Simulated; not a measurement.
# O2GeCF6, revPBE0: a self-consistent calculation at fixed positions

Program: an electronic-structure code (development build), plane waves with its own PAW datasets. The system is an isolated atom, molecule or cluster in a periodic box.

## Input

Lengths are in Å, energies in eV and positions fractional. Keys for the starting density, mixing and convergence are left out.

```yaml
crystal:
  lattice:
    - [12.38609, 0.0, 0.0]
    - [0.0, 12.285867, 0.0]
    - [0.0, 0.0, 13.309611]
  atoms:
    - { symbol: O, position: [0.367597276, 0.531979387, 0.612014855] }
    - { symbol: Ge, position: [0.510082216, 0.495991186, 0.598776041] }
    - { symbol: C, position: [0.551349734, 0.491552178, 0.454745215] }
    - { symbol: O, position: [0.572401257, 0.383039183, 0.428609617] }
    - { symbol: F, position: [0.363625771, 0.633407894, 0.607637548] }
    - { symbol: F, position: [0.534359877, 0.366592106, 0.654191712] }
    - { symbol: F, position: [0.592444816, 0.593311561, 0.661605306] }
    - { symbol: F, position: [0.636374229, 0.553753587, 0.44009193] }
    - { symbol: F, position: [0.46778974, 0.531989109, 0.402120223] }
    - { symbol: F, position: [0.599489189, 0.383980999, 0.338394694] }
kpoints:
  mp_grid: { grid: [1, 1, 1], shift: [0, 0, 0] }
magnetization:
  spin_polarized: false
scf:
  occupations: { method: methfessel_paxton, width: 0.0309 }
hamiltonian:
  pseudopotentials: { kind: paw }
  xc: revpbe0
basis:
  ecutwfc: 420
```

## Result

- Free energy: -10531.5350 eV per cell, -1053.1535 eV per atom (its zero depends on the PAW datasets)
- Valence electrons: 72
- k-points at the start of the run: 1
- Spin: not polarised

Electrons near each atom are the smooth valence density's integral over a sphere (radii in Å: O 0.95, Ge 1.40, C 1.06, F 0.96). The spheres may overlap, only waves up to 11 Å⁻¹ are summed, and the values aren't ionic charges.

| Atom | Electrons |
|---|---|
| O 1 | 6.09 |
| Ge 2 | 14.15 |
| C 3 | 5.51 |
| O 4 | 6.24 |
| F 5 | 7.06 |
| F 6 | 6.72 |
| F 7 | 6.72 |
| F 8 | 6.92 |
| F 9 | 6.89 |
| F 10 | 7.06 |

Long-wave Fourier components of the smooth valence density, as its integral over the cell times exp(-iG·r), in electrons:

| h k l | d, Å | Re | Im |
|---|---|---|---|
| 0 0 1 | 13.310 | -53.1 | 11.7 |
| 1 0 0 | 12.386 | -60.1 | 8.23 |
| 0 1 0 | 12.286 | -60.7 | -0.42 |
| 1 0 1 | 9.067 | 51.2 | -15.3 |
| 1 0 -1 | 9.067 | 37.3 | 4.57 |
| 0 1 1 | 9.028 | 38.7 | -10.2 |
| 0 1 -1 | 9.028 | 52.1 | 8.54 |
| 1 1 0 | 8.723 | 57.6 | -4.19 |
| 1 -1 0 | 8.723 | 44.3 | -9.36 |
| 1 1 1 | 7.295 | -44.0 | 11.2 |
| 1 1 -1 | 7.295 | -41.6 | -3.93 |
| 1 -1 1 | 7.295 | -43.0 | 14.1 |
| 1 -1 -1 | 7.295 | -23.7 | -2.81 |
| 0 0 2 | 6.655 | 11.4 | -13.2 |

This state isn't known to be the ground state.
